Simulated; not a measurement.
# Bi4Pt6S4, BLYP: a self-consistent calculation at fixed positions

Program: an electronic-structure code (development build), plane waves with its own PAW datasets. The cell is strained, with displaced atoms. It was generated, and needn't be a real material.

## Input

Lengths are in Å, energies in eV and positions fractional. Keys for the starting density, mixing and convergence are left out.

```yaml
crystal:
  lattice:
    - [-4.030969, 3.962682, 4.093328]
    - [3.954331, -4.078124, 4.132131]
    - [4.132759, 4.179914, -4.20877]
  atoms:
    - { symbol: Bi, position: [0.510938, 0.033181, 0.502223] }
    - { symbol: Bi, position: [0.013873, 0.018568, 0.011821] }
    - { symbol: Bi, position: [0.991914, 0.489777, 0.473308] }
    - { symbol: Bi, position: [0.509226, 0.502549, 0.990841] }
    - { symbol: Pt, position: [0.227302, 0.510896, 0.275342] }
    - { symbol: Pt, position: [0.757433, 0.97389, 0.233889] }
    - { symbol: Pt, position: [0.335523, 0.285643, 0.57151] }
    - { symbol: Pt, position: [0.21802, 0.735849, 0.962664] }
    - { symbol: Pt, position: [0.548048, 0.339228, 0.270226] }
    - { symbol: Pt, position: [0.988732, 0.219105, 0.755377] }
    - { symbol: S, position: [0.931937, 0.495265, 0.022269] }
    - { symbol: S, position: [0.004326, 0.932129, 0.50278] }
    - { symbol: S, position: [0.566049, 0.525042, 0.581079] }
    - { symbol: S, position: [0.461863, 0.942053, 0.905399] }
kpoints:
  mp_grid: { grid: [3, 3, 3], shift: [0.0, 0.5, 0.5] }
magnetization:
  spin_polarized: false
scf:
  occupations: { method: cold, width: 0.0176 }
  lower_state_search: "off"
hamiltonian:
  pseudopotentials: { kind: paw }
  xc: blyp
basis:
  ecutwfc: 420
```

## Result

- Free energy: -128618.1720 eV per cell, -9187.0123 eV per atom (its zero depends on the PAW datasets)
- Energy extrapolated to zero smearing: -128618.1720 eV per cell
- Valence electrons: 192
- k-points at the start of the run: 14
- Spin: not polarised

Electrons near each atom are the smooth valence density's integral over a sphere (radii in Å: Bi 1.40, Pt 1.40, S 1.32). The spheres may overlap, only waves up to 11 Å⁻¹ are summed, and the values aren't ionic charges.

| Atom | Electrons |
|---|---|
| Bi 1 | 12.96 |
| Bi 2 | 12.89 |
| Bi 3 | 13.01 |
| Bi 4 | 13.08 |
| Pt 5 | 17.34 |
| Pt 6 | 17.21 |
| Pt 7 | 17.91 |
| Pt 8 | 17.30 |
| Pt 9 | 17.42 |
| Pt 10 | 17.25 |
| S 11 | 5.67 |
| S 12 | 5.63 |
| S 13 | 6.64 |
| S 14 | 5.61 |

Long-wave Fourier components of the smooth valence density, as its integral over the cell times exp(-iG·r), in electrons:

| h k l | d, Å | Re | Im |
|---|---|---|---|
| 0 1 -1 | 5.866 | -1.50 | 19.7 |
| 1 0 -1 | 5.818 | -1.15 | -17.2 |
| 0 0 1 | 5.808 | -1.32 | -18.0 |
| 0 1 0 | 5.713 | -11.2 | -24.6 |
| 1 0 0 | 5.705 | -1.14 | -18.8 |
| 1 -1 0 | 5.666 | 5.02 | 17.9 |
| 1 1 -1 | 4.111 | 2.89 | -11.0 |
| 1 -1 1 | 4.069 | 5.26 | 8.49 |
| 1 -1 -1 | 4.042 | 1.00 | 3.92 |
| 1 1 -2 | 3.409 | -6.28 | -21.2 |
| 0 1 -2 | 3.395 | 12.3 | 26.4 |
| 1 0 -2 | 3.377 | -6.32 | -23.2 |
| 0 2 -1 | 3.338 | -16.3 | 28.3 |
| 1 -2 1 | 3.317 | -5.99 | -20.1 |

This state isn't known to be the ground state.
